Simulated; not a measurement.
# IO, r2SCAN: a self-consistent calculation at fixed positions

Program: an electronic-structure code (development build), plane waves with its own PAW datasets. The system is an isolated atom, molecule or cluster in a periodic box.

## Input

Lengths are in Å, energies in eV and positions fractional. Keys for the starting density, mixing and convergence are left out.

```yaml
crystal:
  lattice:
    - [12.344754, 0.0, 0.0]
    - [0.0, 13.163495, 0.0]
    - [0.0, 0.0, 10.868737]
  atoms:
    - { symbol: I, position: [0.687546, 0.003354, 0.664773] }
    - { symbol: O, position: [0.639167, 0.858864, 0.565365] }
kpoints:
  mp_grid: { grid: [1, 1, 1], shift: [0.0, 0.0, 0.0] }
magnetization:
  spin_polarized: false
scf:
  occupations: { method: fermi_dirac }
  lower_state_search: "off"
hamiltonian:
  pseudopotentials: { kind: paw }
  xc: r2scan
basis:
  ecutwfc: 500
```

## Result

- Free energy: -8091.2172 eV per cell, -4045.6086 eV per atom (its zero depends on the PAW datasets)
- Energy extrapolated to zero smearing: -8091.1047 eV per cell
- Valence electrons: 23
- k-points at the start of the run: 1
- Spin: not polarised

Electrons near each atom are the smooth valence density's integral over a sphere (radii in Å: I 1.40, O 0.95). The spheres may overlap, only waves up to 11 Å⁻¹ are summed, and the values aren't ionic charges.

| Atom | Electrons |
|---|---|
| I 1 | 14.84 |
| O 2 | 5.22 |

Long-wave Fourier components of the smooth valence density, as its integral over the cell times exp(-iG·r), in electrons:

| h k l | d, Å | Re | Im |
|---|---|---|---|
| 0 1 0 | 13.164 | 20.1 | 4.42 |
| 1 0 0 | 12.345 | -10.1 | 19.6 |
| 0 0 1 | 10.869 | -13.7 | 16.2 |
| 1 1 0 | 9.005 | -11.7 | 14.5 |
| 1 -1 0 | 9.005 | -5.14 | 20.2 |
| 0 1 1 | 8.381 | -13.0 | 10.8 |
| 0 1 -1 | 8.381 | -9.76 | -18.8 |
| 1 0 1 | 8.158 | -7.57 | -18.0 |
| 1 0 -1 | 8.158 | 20.5 | -4.85 |
| 1 1 1 | 6.934 | -3.88 | -14.1 |
| 1 1 -1 | 6.934 | 20.0 | -0.06 |
| 1 -1 1 | 6.934 | -12.0 | -16.9 |
| 1 -1 -1 | 6.934 | 16.1 | -7.50 |
| 0 2 0 | 6.582 | 13.7 | 5.04 |

This state isn't known to be the ground state.
